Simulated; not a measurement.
# CoFe, PBEsol: a self-consistent calculation at fixed positions

Program: an electronic-structure code (development build), plane waves with its own PAW datasets. The cell is a known structure type with other elements put in, at an estimated volume. It was generated, and needn't be a real material.

## Input

Lengths are in Å, energies in eV and positions fractional. Keys for the starting density, mixing and convergence are left out.

```yaml
crystal:
  lattice:
    - [2.56500663, 0.0, 0.0]
    - [-1.28250332, 2.2213609, 0.0]
    - [0.0, 0.0, 4.15531074]
  atoms:
    - { symbol: Co, position: [0.333333333, 0.666666667, 0.25], spin: 1.97, spin_axis: [-0.39077, -0.91025, -0.13688] }
    - { symbol: Fe, position: [0.666666667, 0.333333333, 0.75], spin: 2.62, spin_axis: [0.30551, 0.01209, 0.95211] }
kpoints:
  mp_grid: { grid: [8, 8, 4], shift: [0.0, 0.0, 0.5] }
magnetization:
  noncollinear: true
  spin_orbit: false
scf:
  occupations: { method: fermi_dirac, width: 0.0648 }
hamiltonian:
  pseudopotentials: { kind: paw }
  xc: pbesol
basis:
  ecutwfc: 420
```

## Result

The moments were held by a constraint that the input above leaves out: spin_locking {"lock_directions": true}.

- Free energy: -9541.3390 eV per cell, -4770.6695 eV per atom (its zero depends on the PAW datasets)
- Energy extrapolated to zero smearing: -9541.3117 eV per cell
- Valence electrons: 33
- k-points at the start of the run: 20
- Spin: spinor wavefunctions
- Total spin moment of the cell: about (0.2, -1.2, 2.0) μB

Electrons near each atom are the smooth valence density's integral over a sphere (radii in Å: Co 1.39, Fe 1.40). The spheres may overlap, only waves up to 11 Å⁻¹ are summed, and the values aren't ionic charges. The spin moments are the program's own, under a smooth weight round each atom that overlaps its neighbours', so an atom can show some of a neighbour's spin and they needn't add up to the total.

| Atom | Electrons | Spin moment (x, y, z), μB |
|---|---|---|
| Co 1 | 16.87 | -0.52, -1.23, -0.16 |
| Fe 2 | 15.88 | 0.67, 0.02, 2.09 |

Long-wave Fourier components of the smooth valence density, as its integral over the cell times exp(-iG·r), in electrons:

| h k l | d, Å | Re | Im |
|---|---|---|---|
| 0 0 1 | 4.155 | 0.00 | -1.11 |
| 0 1 0 | 2.221 | -9.76 | 1.02 |
| 1 0 0 | 2.221 | -9.76 | -1.02 |
| 1 -1 0 | 2.221 | -9.76 | 1.02 |
| 0 0 2 | 2.078 | -18.5 | 0.00 |
| 0 1 1 | 1.959 | 15.1 | 0.58 |
| 0 1 -1 | 1.959 | -15.1 | -0.58 |
| 1 0 1 | 1.959 | -15.1 | 0.58 |
| 1 0 -1 | 1.959 | 15.1 | -0.58 |
| 1 -1 1 | 1.959 | 15.1 | 0.58 |
| 1 -1 -1 | 1.959 | -15.1 | -0.58 |
| 0 1 2 | 1.517 | 6.61 | -0.97 |
| 0 1 -2 | 1.517 | 6.61 | -0.97 |
| 1 0 2 | 1.517 | 6.61 | 0.97 |
